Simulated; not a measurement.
# C2O4, PBE: a self-consistent calculation at fixed positions

Program: an electronic-structure code (development build), plane waves with its own PAW datasets. The cell is strained, with displaced atoms. It was generated, and needn't be a real material.

## Input

Lengths are in Å, energies in eV and positions fractional. Keys for the starting density, mixing and convergence are left out.

```yaml
crystal:
  lattice:
    - [-0.00659, 3.63293, 0.044488]
    - [3.5455, -0.00659, -0.041864]
    - [1.804334, 1.776104, -2.939215]
  atoms:
    - { symbol: C, position: [0.998351, 0.003012, 0.999301] }
    - { symbol: C, position: [0.743395, 0.241832, 0.516831] }
    - { symbol: O, position: [0.375402, 0.332979, 0.756391] }
    - { symbol: O, position: [0.662956, 0.118542, 0.246819] }
    - { symbol: O, position: [0.864359, 0.907707, 0.75694] }
    - { symbol: O, position: [0.10518, 0.626742, 0.240169] }
kpoints:
  mp_grid: { grid: [6, 6, 6], shift: [0.0, 0.0, 0.0] }
magnetization:
  spin_polarized: false
scf:
  occupations: { method: fermi_dirac, width: 0.0787 }
  lower_state_search: "off"
hamiltonian:
  pseudopotentials: { kind: paw }
  xc: pbe
basis:
  ecutwfc: 420
```

## Result

- Free energy: -2765.3732 eV per cell, -460.8955 eV per atom (its zero depends on the PAW datasets)
- Energy extrapolated to zero smearing: -2765.3732 eV per cell
- Valence electrons: 32
- k-points at the start of the run: 112
- Spin: not polarised

Electrons near each atom are the smooth valence density's integral over a sphere (radii in Å: C 1.06, O 0.95). The spheres may overlap, only waves up to 11 Å⁻¹ are summed, and the values aren't ionic charges.

| Atom | Electrons |
|---|---|
| C 1 | 5.62 |
| C 2 | 5.50 |
| O 3 | 6.10 |
| O 4 | 6.05 |
| O 5 | 6.15 |
| O 6 | 6.03 |

Long-wave Fourier components of the smooth valence density, as its integral over the cell times exp(-iG·r), in electrons:

| h k l | d, Å | Re | Im |
|---|---|---|---|
| 1 0 0 | 3.125 | 2.91 | 3.32 |
| 0 1 1 | 3.068 | 3.60 | 3.35 |
| 1 0 1 | 3.056 | 2.86 | -3.41 |
| 0 1 0 | 3.004 | 3.66 | -3.19 |
| 0 0 1 | 2.939 | 0.73 | 0.20 |
| 1 -1 0 | 2.541 | -0.08 | 0.64 |
| 1 1 1 | 2.533 | 0.02 | -0.13 |
| 1 -1 -1 | 1.956 | 1.75 | -11.4 |
| 1 1 0 | 1.919 | 1.97 | 11.5 |
| 1 1 2 | 1.918 | 2.17 | -11.5 |
| 1 -1 1 | 1.891 | 2.35 | 10.9 |
| 2 0 1 | 1.816 | -8.45 | 0.22 |
| 0 2 1 | 1.772 | -7.95 | -0.46 |
| 1 0 -1 | 1.743 | 0.46 | 0.03 |

This state isn't known to be the ground state.
